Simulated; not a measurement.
# O2Sb4Ba4Ru4, r2SCAN: a self-consistent calculation at fixed positions

Program: an electronic-structure code (development build), plane waves with its own PAW datasets. The cell is a known structure type with other elements put in, at an estimated volume. It was generated, and needn't be a real material.

## Input

Lengths are in Å, energies in eV and positions fractional. Keys for the starting density, mixing and convergence are left out.

```yaml
crystal:
  lattice:
    - [4.747958, 0.0, 0.0]
    - [-2.373979, 4.111853, 0.0]
    - [0.0, 0.0, 20.201505]
  atoms:
    - { symbol: O, position: [0.3333, 0.6667, 0.75] }
    - { symbol: O, position: [0.6666, 0.3333, 0.25] }
    - { symbol: Sb, position: [0.3333, 0.6667, 0.3873] }
    - { symbol: Sb, position: [0.6666, 0.3333, 0.8873] }
    - { symbol: Sb, position: [0.3333, 0.6667, 0.1127] }
    - { symbol: Sb, position: [0.6667, 0.3334, 0.6127] }
    - { symbol: Ba, position: [0.0, 0.0, 0.25] }
    - { symbol: Ba, position: [0.0, 0.0, 0.75] }
    - { symbol: Ba, position: [0.0, 0.0, 0.0] }
    - { symbol: Ba, position: [0.0, 0.0, 0.5] }
    - { symbol: Ru, position: [0.3333, 0.6667, 0.6495] }
    - { symbol: Ru, position: [0.6666, 0.3333, 0.1495] }
    - { symbol: Ru, position: [0.3333, 0.6667, 0.8505] }
    - { symbol: Ru, position: [0.6667, 0.3334, 0.3505] }
kpoints:
  mp_grid: { grid: [5, 5, 1], shift: [0.0, 0.0, 0.5] }
magnetization:
  spin_polarized: false
scf:
  occupations: { method: fermi_dirac }
  lower_state_search: "off"
hamiltonian:
  pseudopotentials: { kind: paw }
  xc: r2scan
basis:
  ecutwfc: 500
```

## Result

- Free energy: -74558.8113 eV per cell, -5325.6294 eV per atom (its zero depends on the PAW datasets)
- Energy extrapolated to zero smearing: -74558.5685 eV per cell
- Valence electrons: 176
- k-points at the start of the run: 13
- Spin: not polarised

Electrons near each atom are the smooth valence density's integral over a sphere (radii in Å: O 0.95, Sb 1.40, Ba 1.40, Ru 1.40). The spheres may overlap, only waves up to 11 Å⁻¹ are summed, and the values aren't ionic charges.

| Atom | Electrons |
|---|---|
| O 1 | 5.66 |
| O 2 | 5.66 |
| Sb 3 | 13.10 |
| Sb 4 | 13.10 |
| Sb 5 | 13.10 |
| Sb 6 | 13.10 |
| Ba 7 | 7.39 |
| Ba 8 | 7.39 |
| Ba 9 | 7.34 |
| Ba 10 | 7.34 |
| Ru 11 | 14.95 |
| Ru 12 | 14.95 |
| Ru 13 | 14.95 |
| Ru 14 | 14.95 |

Long-wave Fourier components of the smooth valence density, as its integral over the cell times exp(-iG·r), in electrons:

| h k l | d, Å | Re | Im |
|---|---|---|---|
| 0 0 2 | 10.101 | -21.5 | 0.00 |
| 0 0 4 | 5.050 | -53.1 | 0.00 |
| 0 1 0 | 4.112 | -29.9 | 0.01 |
| 1 0 0 | 4.112 | -29.9 | -0.01 |
| 1 -1 0 | 4.112 | -30.0 | -0.02 |
| 0 1 1 | 4.029 | -17.6 | 0.00 |
| 0 1 -1 | 4.029 | 17.6 | -0.01 |
| 1 0 1 | 4.029 | 17.6 | 0.00 |
| 1 0 -1 | 4.029 | -17.6 | -0.01 |
| 1 -1 1 | 4.029 | -17.6 | -0.01 |
| 1 -1 -1 | 4.029 | 17.6 | 0.01 |
| 0 1 2 | 3.808 | 8.59 | 0.00 |
| 0 1 -2 | 3.808 | 8.59 | 0.00 |
| 1 0 2 | 3.808 | 8.59 | 0.00 |

This state isn't known to be the ground state.
